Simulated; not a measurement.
# Na2F4H2, r2SCAN: a self-consistent calculation at fixed positions

Program: an electronic-structure code (development build), plane waves with its own PAW datasets. The cell is a crystal's, with a point defect. It was generated, and needn't be a real material.

## Input

Lengths are in Å, energies in eV and positions fractional. Keys for the starting density, mixing and convergence are left out.

```yaml
crystal:
  lattice:
    - [1.283115, -5.387844, 3.218905]
    - [1.207974, -1.403908, -3.028011]
    - [5.167884, -0.081517, 0.014104]
  atoms:
    - { symbol: Na, position: [0.016141, 0.000859, 0.985298] }
    - { symbol: Na, position: [0.527577, 0.535364, 0.981473] }
    - { symbol: F, position: [0.283759, 0.861963, 0.263076] }
    - { symbol: F, position: [0.799123, 0.366705, 0.257643] }
    - { symbol: F, position: [0.20366, 0.624373, 0.739761] }
    - { symbol: H, position: [0.703802, 0.100849, 0.759467] }
    - { symbol: F, position: [0.252605, 0.729079, 0.495226] }
    - { symbol: H, position: [0.731852, 0.268966, 0.516134] }
kpoints:
  mp_grid: { grid: [3, 5, 4], shift: [0.0, 0.0, 0.5] }
magnetization:
  spin_polarized: false
scf:
  occupations: { method: fermi_dirac, width: 0.0115 }
  lower_state_search: "off"
hamiltonian:
  pseudopotentials: { kind: paw }
  xc: r2scan
basis:
  ecutwfc: 500
```

## Result

- Free energy: -6227.8970 eV per cell, -778.4871 eV per atom (its zero depends on the PAW datasets)
- Energy extrapolated to zero smearing: -6227.8970 eV per cell
- Valence electrons: 48
- k-points at the start of the run: 30
- Spin: not polarised

Electrons near each atom are the smooth valence density's integral over a sphere (radii in Å: Na 1.40, F 0.96, H 0.66). The spheres may overlap, only waves up to 11 Å⁻¹ are summed, and the values aren't ionic charges.

| Atom | Electrons |
|---|---|
| Na 1 | 8.30 |
| Na 2 | 8.24 |
| F 3 | 7.87 |
| F 4 | 6.74 |
| F 5 | 7.63 |
| H 6 | 0.67 |
| F 7 | 8.92 |
| H 8 | 0.62 |

Long-wave Fourier components of the smooth valence density, as its integral over the cell times exp(-iG·r), in electrons:

| h k l | d, Å | Re | Im |
|---|---|---|---|
| 1 0 0 | 6.218 | 2.18 | -10.6 |
| 0 0 1 | 4.712 | 7.36 | -3.93 |
| 1 0 1 | 4.280 | 4.89 | 7.05 |
| 1 0 -1 | 3.386 | -4.24 | 5.17 |
| 0 1 1 | 3.329 | -2.32 | -7.14 |
| 0 1 0 | 3.312 | -4.20 | 9.90 |
| 2 0 0 | 3.109 | -7.84 | -1.60 |
| 1 -1 0 | 3.068 | -7.81 | -1.41 |
| 1 1 1 | 3.007 | -7.81 | -5.56 |
| 2 0 1 | 2.938 | 28.3 | 1.79 |
| 1 -1 -1 | 2.867 | 27.0 | -6.48 |
| 1 1 0 | 2.797 | 26.4 | -5.96 |
| 2 -1 0 | 2.404 | 0.85 | 7.51 |
| 1 0 2 | 2.402 | -1.70 | -0.29 |

This state isn't known to be the ground state.
